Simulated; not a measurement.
# As2Ni2Yb, PBE: a self-consistent calculation at fixed positions

Program: an electronic-structure code (development build), plane waves with its own PAW datasets. The cell is a known structure type with other elements put in, at an estimated volume. It was generated, and needn't be a real material.

## Input

Lengths are in Å, energies in eV and positions fractional. Keys for the starting density, mixing and convergence are left out.

```yaml
crystal:
  lattice:
    - [0.0, 3.889313, 0.0]
    - [3.889313, 0.0, 0.0]
    - [1.944657, 1.944657, -4.702653]
  atoms:
    - { symbol: As, position: [0.375, 0.375, 0.25] }
    - { symbol: As, position: [0.625, 0.625, 0.75] }
    - { symbol: Ni, position: [0.75, 0.25, 0.5] }
    - { symbol: Ni, position: [0.25, 0.75, 0.5] }
    - { symbol: Yb, position: [0.0, 0.0, 0.0] }
kpoints:
  mp_grid: { grid: [5, 5, 4], shift: [0.0, 0.0, 0.0] }
magnetization:
  spin_polarized: false
scf:
  occupations: { method: fermi_dirac }
  lower_state_search: "off"
hamiltonian:
  pseudopotentials: { kind: paw }
  xc: pbe
basis:
  ecutwfc: 420
```

## Result

- Free energy: -35189.6751 eV per cell, -7037.9350 eV per atom (its zero depends on the PAW datasets)
- Energy extrapolated to zero smearing: -35189.6087 eV per cell
- Valence electrons: 90
- k-points at the start of the run: 33
- Spin: not polarised

Electrons near each atom are the smooth valence density's integral over a sphere (radii in Å: As 1.40, Ni 1.38, Yb 1.40). The spheres may overlap, only waves up to 11 Å⁻¹ are summed, and the values aren't ionic charges.

| Atom | Electrons |
|---|---|
| As 1 | 14.73 |
| As 2 | 14.73 |
| Ni 3 | 18.30 |
| Ni 4 | 18.30 |
| Yb 5 | 22.20 |

Long-wave Fourier components of the smooth valence density, as its integral over the cell times exp(-iG·r), in electrons:

| h k l | d, Å | Re | Im |
|---|---|---|---|
| 0 0 1 | 4.703 | -11.8 | 0.00 |
| 0 1 0 | 3.594 | 2.32 | 0.00 |
| 0 1 1 | 3.594 | 2.32 | 0.00 |
| 1 0 0 | 3.594 | 2.32 | 0.00 |
| 1 0 1 | 3.594 | 2.32 | 0.00 |
| 1 1 1 | 2.750 | 8.32 | 0.00 |
| 1 -1 0 | 2.750 | 8.33 | 0.00 |
| 0 1 2 | 2.441 | 26.5 | 0.00 |
| 0 1 -1 | 2.441 | 26.5 | 0.00 |
| 1 0 2 | 2.441 | 26.5 | 0.00 |
| 1 0 -1 | 2.441 | 26.5 | 0.00 |
| 1 1 2 | 2.374 | 37.8 | 0.00 |
| 1 -1 1 | 2.374 | 37.8 | 0.00 |
| 1 -1 -1 | 2.374 | 37.8 | 0.00 |

This state isn't known to be the ground state.
